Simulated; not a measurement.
# Mo2Al2B2, a composed functional: a self-consistent calculation at fixed positions

Program: an electronic-structure code (development build), plane waves with its own PAW datasets. The cell is disordered. It was generated, and needn't be a real material.

## Input

Lengths are in Å, energies in eV and positions fractional. Keys for the starting density, mixing and convergence are left out.

```yaml
crystal:
  lattice:
    - [4.316595, -0.804609, -0.081014]
    - [-0.449047, 3.971733, 0.097517]
    - [0.455391, 0.505882, 4.607338]
  atoms:
    - { symbol: Mo, position: [0.427796, 0.757815, 0.873654] }
    - { symbol: Mo, position: [0.264598, 0.146747, 0.267868] }
    - { symbol: Al, position: [0.646717, 0.753861, 0.359329] }
    - { symbol: Al, position: [0.812349, 0.281514, 0.546888] }
    - { symbol: B, position: [0.201014, 0.200327, 0.756111] }
    - { symbol: B, position: [0.899847, 0.644018, 0.842558] }
kpoints:
  mp_grid: { grid: [4, 5, 4], shift: [0.0, 0.0, 0.0] }
magnetization:
  spin_polarized: false
scf:
  occupations: { method: fermi_dirac }
  lower_state_search: "off"
hamiltonian:
  pseudopotentials: { kind: paw }
  xc: { exchange: r2scan, correlation: pbe }
basis:
  ecutwfc: 500
```

## Result

- Free energy: -11323.2435 eV per cell, -1887.2073 eV per atom (its zero depends on the PAW datasets)
- Energy extrapolated to zero smearing: -11323.1992 eV per cell
- Valence electrons: 40
- k-points at the start of the run: 42
- Spin: not polarised

Electrons near each atom are the smooth valence density's integral over a sphere (radii in Å: Mo 1.40, Al 1.40, B 1.15). The spheres may overlap, only waves up to 11 Å⁻¹ are summed, and the values aren't ionic charges.

| Atom | Electrons |
|---|---|
| Mo 1 | 13.09 |
| Mo 2 | 12.81 |
| Al 3 | 2.84 |
| Al 4 | 2.94 |
| B 5 | 2.90 |
| B 6 | 2.71 |

Long-wave Fourier components of the smooth valence density, as the integral over the cell of the density times exp(-iG·r), in electrons:

| h k l | d, Å | Re | Im |
|---|---|---|---|
| 0 0 1 | 4.601 | 5.06 | 0.18 |
| 1 0 0 | 4.179 | -8.19 | -13.0 |
| 0 1 0 | 3.783 | 5.45 | 1.63 |
| 1 -1 0 | 3.354 | 3.61 | 0.86 |
| 1 0 1 | 3.257 | -9.15 | -4.92 |
| 0 1 1 | 3.154 | -11.8 | 2.34 |
| 1 0 -1 | 2.952 | 0.18 | 0.65 |
| 1 -1 -1 | 2.776 | 5.17 | 10.8 |
| 0 1 -1 | 2.734 | 9.09 | 10.3 |
| 1 -1 1 | 2.649 | -10.3 | -2.52 |
| 1 1 0 | 2.459 | -4.34 | -9.23 |
| 1 1 1 | 2.320 | 2.76 | 1.72 |
| 0 0 2 | 2.300 | -6.50 | 7.45 |
| 2 -1 0 | 2.121 | 0.99 | -6.82 |

This state isn't known to be the ground state.
